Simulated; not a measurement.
# N2Si2C2, PBEsol: a self-consistent calculation at fixed positions

Program: an electronic-structure code (development build), plane waves with its own PAW datasets. The cell is strained, with displaced atoms. It was generated, and needn't be a real material.

## Input

Lengths are in Å, energies in eV and positions fractional. Keys for the starting density, mixing and convergence are left out.

```yaml
crystal:
  lattice:
    - [-2.130596, -0.006905, 2.139971]
    - [2.155119, 0.028302, 2.164494]
    - [0.035207, 4.332205, 0.021396]
  atoms:
    - { symbol: "N", position: [0.035738, 0.509, 0.264088] }
    - { symbol: "N", position: [0.49645, 0.052495, 0.739557] }
    - { symbol: Si, position: [0.001303, 0.019152, 0.996246] }
    - { symbol: Si, position: [0.465454, 0.5128, 0.518338] }
    - { symbol: C, position: [0.030213, 0.475007, 0.728586] }
    - { symbol: C, position: [0.441857, 0.959638, 0.250654] }
kpoints:
  mp_grid: { grid: [6, 6, 4], shift: [0.0, 0.5, 0.0] }
magnetization:
  spin_polarized: false
scf:
  occupations: { method: cold, width: 0.2638 }
  lower_state_search: "off"
hamiltonian:
  pseudopotentials: { kind: paw }
  xc: pbesol
total_charge: 1
basis:
  ecutwfc: 420
```

## Result

- Free energy: -2494.6675 eV per cell, -415.7779 eV per atom (its zero depends on the PAW datasets)
- Energy extrapolated to zero smearing: -2494.6676 eV per cell
- Valence electrons: 25
- k-points at the start of the run: 72
- Spin: not polarised

Electrons near each atom are the smooth valence density's integral over a sphere (radii in Å: N 1.02, Si 1.40, C 1.06). The spheres may overlap, only waves up to 11 Å⁻¹ are summed, and the values aren't ionic charges.

| Atom | Electrons |
|---|---|
| N 1 | 5.05 |
| N 2 | 5.15 |
| Si 3 | 5.86 |
| Si 4 | 6.98 |
| C 5 | 4.31 |
| C 6 | 4.14 |

Long-wave Fourier components of the smooth valence density, as its integral over the cell times exp(-iG·r), in electrons:

| h k l | d, Å | Re | Im |
|---|---|---|---|
| 0 0 1 | 4.332 | -1.05 | 0.33 |
| 0 1 0 | 3.054 | -0.26 | -0.71 |
| 1 0 0 | 3.020 | 0.02 | -2.43 |
| 0 1 1 | 2.518 | 3.37 | 1.51 |
| 1 0 -1 | 2.482 | 1.62 | 2.17 |
| 0 1 -1 | 2.474 | -0.37 | -1.70 |
| 1 0 1 | 2.472 | -0.01 | -1.69 |
| 0 0 2 | 2.166 | -7.11 | -0.40 |
| 1 1 0 | 2.152 | -6.74 | 0.55 |
| 1 -1 0 | 2.143 | -6.92 | 0.11 |
| 1 1 1 | 1.935 | -0.46 | -0.49 |
| 1 -1 -1 | 1.933 | -0.04 | -0.26 |
| 1 1 -1 | 1.920 | 1.24 | -0.10 |
| 1 -1 1 | 1.908 | 0.85 | -0.14 |

This state isn't known to be the ground state.
